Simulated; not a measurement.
# Br3NLi6, Hartree-Fock: a self-consistent calculation at fixed positions

Program: an electronic-structure code (development build), plane waves with its own PAW datasets. The cell is strained, with displaced atoms. It was generated, and needn't be a real material.

## Input

Lengths are in Å, energies in eV and positions fractional. Keys for the starting density, mixing and convergence are left out.

```yaml
crystal:
  lattice:
    - [-0.02241, 4.394165, 4.406587]
    - [4.485346, 0.008654, 4.375523]
    - [4.527323, 4.405079, -0.033324]
  atoms:
    - { symbol: Br, position: [0.990259, 0.983132, 0.037334] }
    - { symbol: Br, position: [0.759017, 0.762329, 0.720713] }
    - { symbol: Br, position: [0.240959, 0.225963, 0.256128] }
    - { symbol: "N", position: [0.500793, 0.492315, 0.52525] }
    - { symbol: Li, position: [0.31864, 0.674196, 0.321246] }
    - { symbol: Li, position: [0.311634, 0.711126, 0.66964] }
    - { symbol: Li, position: [0.690567, 0.334786, 0.688745] }
    - { symbol: Li, position: [0.675382, 0.325825, 0.287875] }
    - { symbol: Li, position: [0.309694, 0.302722, 0.6836] }
    - { symbol: Li, position: [0.692611, 0.704244, 0.291767] }
kpoints:
  mp_grid: { grid: [2, 2, 2], shift: [0, 0, 0] }
magnetization:
  spin_polarized: false
scf:
  occupations: { method: fermi_dirac }
hamiltonian:
  pseudopotentials: { kind: paw }
  xc: hf
basis:
  ecutwfc: 420
```

## Result

The hybrid ran on the mesh above. Its free energy and density were then corrected to a 4×4×4 mesh, by adding the change that a PBE run showed between the two meshes.

- Free energy: -9837.6025 eV per cell, -983.7603 eV per atom (its zero depends on the PAW datasets)
- Valence electrons: 44
- k-points at the start of the run: 8
- Spin: not polarised

Electrons near each atom are the smooth valence density's integral over a sphere (radii in Å: Br 1.40, N 1.02, Li 1.40). The spheres may overlap, only waves up to 11 Å⁻¹ are summed, and the values aren't ionic charges.

| Atom | Electrons |
|---|---|
| Br 1 | 6.20 |
| Br 2 | 6.15 |
| Br 3 | 6.15 |
| N 4 | 5.28 |
| Li 5 | 3.57 |
| Li 6 | 3.63 |
| Li 7 | 3.98 |
| Li 8 | 3.10 |
| Li 9 | 3.50 |
| Li 10 | 3.29 |

Long-wave Fourier components of the smooth valence density, as its integral over the cell times exp(-iG·r), in electrons:

| h k l | d, Å | Re | Im |
|---|---|---|---|
| 0 0 1 | 5.159 | -6.13 | -0.80 |
| 1 0 0 | 5.142 | -4.55 | 0.35 |
| 1 1 1 | 5.108 | -4.74 | 0.16 |
| 0 1 0 | 5.095 | -3.82 | 0.65 |
| 0 1 1 | 4.517 | 5.52 | -2.33 |
| 1 1 0 | 4.407 | 5.44 | 0.19 |
| 1 0 1 | 4.395 | 5.66 | -1.08 |
| 1 0 -1 | 3.178 | 11.9 | 1.61 |
| 1 1 2 | 3.157 | 11.4 | -0.65 |
| 1 -1 0 | 3.143 | 12.4 | -0.94 |
| 1 2 1 | 3.132 | 11.1 | 0.44 |
| 0 1 -1 | 3.113 | 11.4 | 1.03 |
| 2 1 1 | 3.111 | 11.4 | 0.76 |
| 0 1 2 | 2.725 | 0.02 | 0.55 |

This state isn't known to be the ground state.
